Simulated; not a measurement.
# V2O8Tm2, r2SCAN: a self-consistent calculation at fixed positions

Program: an electronic-structure code (development build), plane waves with its own PAW datasets. The cell is strained, with displaced atoms. It was generated, and needn't be a real material.

## Input

Lengths are in Å, energies in eV and positions fractional. Keys for the starting density, mixing and convergence are left out.

```yaml
crystal:
  lattice:
    - [-3.52702319, 3.49593894, 3.13780081]
    - [3.59274442, -3.43478664, 3.14295928]
    - [3.46184908, 3.36961253, -3.06875789]
  atoms:
    - { symbol: V, position: [0.49586281, 0.50156837, 0.98569706] }
    - { symbol: V, position: [0.25005127, 0.7487174, 0.48659876] }
    - { symbol: O, position: [0.53590008, 0.3471353, 0.18066238] }
    - { symbol: O, position: [0.09437758, 0.41307651, 0.30714535] }
    - { symbol: O, position: [0.15719453, 0.34874878, 0.81352205] }
    - { symbol: O, position: [0.09989012, 0.78733562, 0.68999316] }
    - { symbol: O, position: [0.20830404, 0.88885116, 0.3026105] }
    - { symbol: O, position: [0.66612156, 0.47184062, 0.81537659] }
    - { symbol: O, position: [0.59883377, 0.9027935, 0.69367611] }
    - { symbol: O, position: [0.6547265, 0.85390253, 0.20310122] }
    - { symbol: Tm, position: [0.99277495, 0.98942738, 0.99553755] }
    - { symbol: Tm, position: [0.75774977, 0.25417591, 0.50261033] }
kpoints:
  mp_grid: { grid: [4, 4, 4], shift: [0.5, 0.5, 0.5] }
magnetization:
  spin_polarized: false
scf:
  occupations: { method: fermi_dirac }
  lower_state_search: standard
hamiltonian:
  pseudopotentials: { kind: paw }
  xc: r2scan
basis:
  ecutwfc: 500
```

## Result

- Free energy: -36240.1404 eV per cell, -3020.0117 eV per atom (its zero depends on the PAW datasets)
- Energy extrapolated to zero smearing: -36239.7727 eV per cell
- Valence electrons: 120
- k-points at the start of the run: 32
- Spin: not polarised

Electrons near each atom are the smooth valence density's integral over a sphere (radii in Å: V 1.40, O 0.95, Tm 1.40). The spheres may overlap, only waves up to 11 Å⁻¹ are summed, and the values aren't ionic charges.

| Atom | Electrons |
|---|---|
| V 1 | 15.87 |
| V 2 | 16.31 |
| O 3 | 5.83 |
| O 4 | 5.85 |
| O 5 | 5.89 |
| O 6 | 5.79 |
| O 7 | 6.01 |
| O 8 | 5.87 |
| O 9 | 5.82 |
| O 10 | 5.76 |
| Tm 11 | 20.80 |
| Tm 12 | 20.80 |

Long-wave Fourier components of the smooth valence density, as its integral over the cell times exp(-iG·r), in electrons:

| h k l | d, Å | Re | Im |
|---|---|---|---|
| 1 -1 0 | 4.966 | -0.94 | 0.74 |
| 0 0 1 | 4.873 | 0.59 | 0.71 |
| 0 1 0 | 4.740 | 4.94 | -3.66 |
| 1 0 0 | 4.680 | 7.31 | 6.79 |
| 1 0 -1 | 4.641 | 6.19 | -5.27 |
| 0 1 -1 | 4.587 | 4.78 | 6.79 |
| 1 -1 -1 | 3.526 | 56.8 | -3.56 |
| 1 -1 1 | 3.432 | 56.5 | 1.15 |
| 1 1 -1 | 3.139 | -0.81 | 2.54 |
| 1 -2 0 | 2.835 | 1.35 | -1.96 |
| 0 1 1 | 2.820 | 2.57 | 1.47 |
| 2 -1 -1 | 2.812 | 2.02 | 1.24 |
| 2 -1 0 | 2.796 | -0.04 | -1.39 |
| 1 0 1 | 2.783 | -0.50 | -1.37 |

This state isn't known to be the ground state.
